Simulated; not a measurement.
# O8As2Dy2, r2SCAN: a self-consistent calculation at fixed positions

Program: an electronic-structure code (development build), plane waves with its own PAW datasets. The cell is a slab in vacuum. It was generated, and needn't be a real material.

## Input

Lengths are in Å, energies in eV and positions fractional. Keys for the starting density, mixing and convergence are left out.

```yaml
crystal:
  lattice:
    - [5.895849, 0.0, 0.0]
    - [-1.74947, 5.532877, 0.0]
    - [0.0, 0.0, 20.64381195]
  atoms:
    - { symbol: O, position: [0.833277, 0.490098, 0.54702292] }
    - { symbol: O, position: [0.939334, 0.021162, 0.56702566] }
    - { symbol: O, position: [0.476183, 0.127062, 0.54847872] }
    - { symbol: O, position: [0.621045, 0.383173, 0.41306473] }
    - { symbol: O, position: [0.181549, 0.463027, 0.4544342] }
    - { symbol: O, position: [0.388771, 0.556369, 0.58825038] }
    - { symbol: O, position: [0.548563, 0.819491, 0.45373867] }
    - { symbol: O, position: [0.069802, 0.915613, 0.43539517] }
    - { symbol: As, position: [0.569146, 0.386331, 0.58825434] }
    - { symbol: As, position: [0.443904, 0.559091, 0.41174566] }
    - { symbol: Dy, position: [0.813217, 0.167667, 0.47143022] }
    - { symbol: Dy, position: [0.193624, 0.773364, 0.52694488] }
kpoints:
  mp_grid: { grid: [3, 3, 1], shift: [0.5, 0.5, 0.0] }
magnetization:
  spin_polarized: false
scf:
  occupations: { method: methfessel_paxton, width: 0.0313 }
hamiltonian:
  pseudopotentials: { kind: paw }
  xc: r2scan
efield:
  axis: 3
  dipole_correction: true
basis:
  ecutwfc: 500
```

## Result

- Free energy: -35503.3238 eV per cell, -2958.6103 eV per atom (its zero depends on the PAW datasets)
- Energy extrapolated to zero smearing: -35503.3238 eV per cell
- Valence electrons: 118
- k-points at the start of the run: 5
- Spin: not polarised

Electrons near each atom are the smooth valence density's integral over a sphere (radii in Å: O 0.95, As 1.40, Dy 1.40). The spheres may overlap, only waves up to 11 Å⁻¹ are summed, and the values aren't ionic charges.

| Atom | Electrons |
|---|---|
| O 1 | 5.77 |
| O 2 | 5.40 |
| O 3 | 5.84 |
| O 4 | 5.77 |
| O 5 | 5.78 |
| O 6 | 5.76 |
| O 7 | 5.82 |
| O 8 | 5.43 |
| As 9 | 16.09 |
| As 10 | 15.92 |
| Dy 11 | 17.73 |
| Dy 12 | 17.74 |

Long-wave Fourier components of the smooth valence density, as its integral over the cell times exp(-iG·r), in electrons:

| h k l | d, Å | Re | Im |
|---|---|---|---|
| 0 0 1 | 20.644 | -108 | 0.06 |
| 0 0 2 | 10.322 | 81.2 | -0.02 |
| 0 0 3 | 6.881 | -45.6 | -0.15 |
| 1 0 0 | 5.622 | -15.0 | 1.26 |
| 0 1 0 | 5.533 | -14.5 | -1.94 |
| 1 0 1 | 5.424 | 11.1 | -0.98 |
| 1 0 -1 | 5.424 | 10.8 | -1.11 |
| 0 1 1 | 5.344 | 13.0 | 1.57 |
| 0 1 -1 | 5.344 | 8.27 | 0.95 |
| 0 0 4 | 5.161 | 11.0 | 0.46 |
| 1 0 2 | 4.937 | -1.41 | 0.38 |
| 1 0 -2 | 4.937 | 0.52 | 0.53 |
| 0 1 2 | 4.877 | -3.94 | 0.15 |
| 0 1 -2 | 4.877 | 2.49 | 0.87 |

This state isn't known to be the ground state.
